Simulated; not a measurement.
# Se4H4, a composed functional: a self-consistent calculation at fixed positions

Program: an electronic-structure code (development build), plane waves with its own PAW datasets. The cell is a known structure type with other elements put in, at an estimated volume. It was generated, and needn't be a real material.

## Input

Lengths are in Å, energies in eV and positions fractional. Keys for the starting density, mixing and convergence are left out.

```yaml
crystal:
  lattice:
    - [5.827305, 0.0, 0.0]
    - [0.0, 3.294906, 0.0]
    - [0.0, 0.0, 5.798438]
  atoms:
    - { symbol: Se, position: [0.22, 0.25, 0.42] }
    - { symbol: Se, position: [0.28, 0.75, 0.92] }
    - { symbol: Se, position: [0.72, 0.25, 0.08] }
    - { symbol: Se, position: [0.78, 0.75, 0.58] }
    - { symbol: H, position: [0.01, 0.25, 0.81] }
    - { symbol: H, position: [0.49, 0.75, 0.31] }
    - { symbol: H, position: [0.51, 0.25, 0.69] }
    - { symbol: H, position: [0.99, 0.75, 0.19] }
kpoints:
  mp_grid: { grid: [3, 6, 3], shift: [0.5, 0.5, 0.0] }
magnetization:
  spin_polarized: false
scf:
  occupations: { method: fermi_dirac }
  lower_state_search: "off"
hamiltonian:
  pseudopotentials: { kind: paw }
  xc: { exchange: r2scan, correlation: pbesol }
basis:
  ecutwfc: 500
```

## Result

- Free energy: -21990.4788 eV per cell, -2748.8098 eV per atom (its zero depends on the PAW datasets)
- Energy extrapolated to zero smearing: -21990.3995 eV per cell
- Valence electrons: 68
- k-points at the start of the run: 12
- Spin: not polarised

Electrons near each atom are the smooth valence density's integral over a sphere (radii in Å: Se 1.40, H 0.66). The spheres may overlap, only waves up to 11 Å⁻¹ are summed, and the values aren't ionic charges.

| Atom | Electrons |
|---|---|
| Se 1 | 14.66 |
| Se 2 | 14.66 |
| Se 3 | 14.66 |
| Se 4 | 14.66 |
| H 5 | 0.45 |
| H 6 | 0.45 |
| H 7 | 0.45 |
| H 8 | 0.45 |

Long-wave Fourier components of the smooth valence density, as its integral over the cell times exp(-iG·r), in electrons:

| h k l | d, Å | Re | Im |
|---|---|---|---|
| 1 0 1 | 4.110 | -7.21 | 0.00 |
| 1 0 -1 | 4.110 | -7.21 | 0.00 |
| 2 0 0 | 2.914 | -37.1 | 0.00 |
| 0 0 2 | 2.899 | 21.0 | 0.00 |
| 0 1 1 | 2.865 | -18.1 | 0.00 |
| 0 1 -1 | 2.865 | 18.1 | 0.00 |
| 2 0 1 | 2.603 | -6.71 | 0.00 |
| 2 0 -1 | 2.603 | 6.71 | 0.00 |
| 1 0 2 | 2.596 | 32.4 | 0.00 |
| 1 0 -2 | 2.596 | -32.4 | 0.00 |
| 1 1 1 | 2.571 | 33.3 | 0.00 |
| 1 1 -1 | 2.571 | 33.3 | 0.00 |
| 1 -1 1 | 2.571 | -33.3 | 0.00 |
| 1 -1 -1 | 2.571 | -33.3 | 0.00 |

This state isn't known to be the ground state.
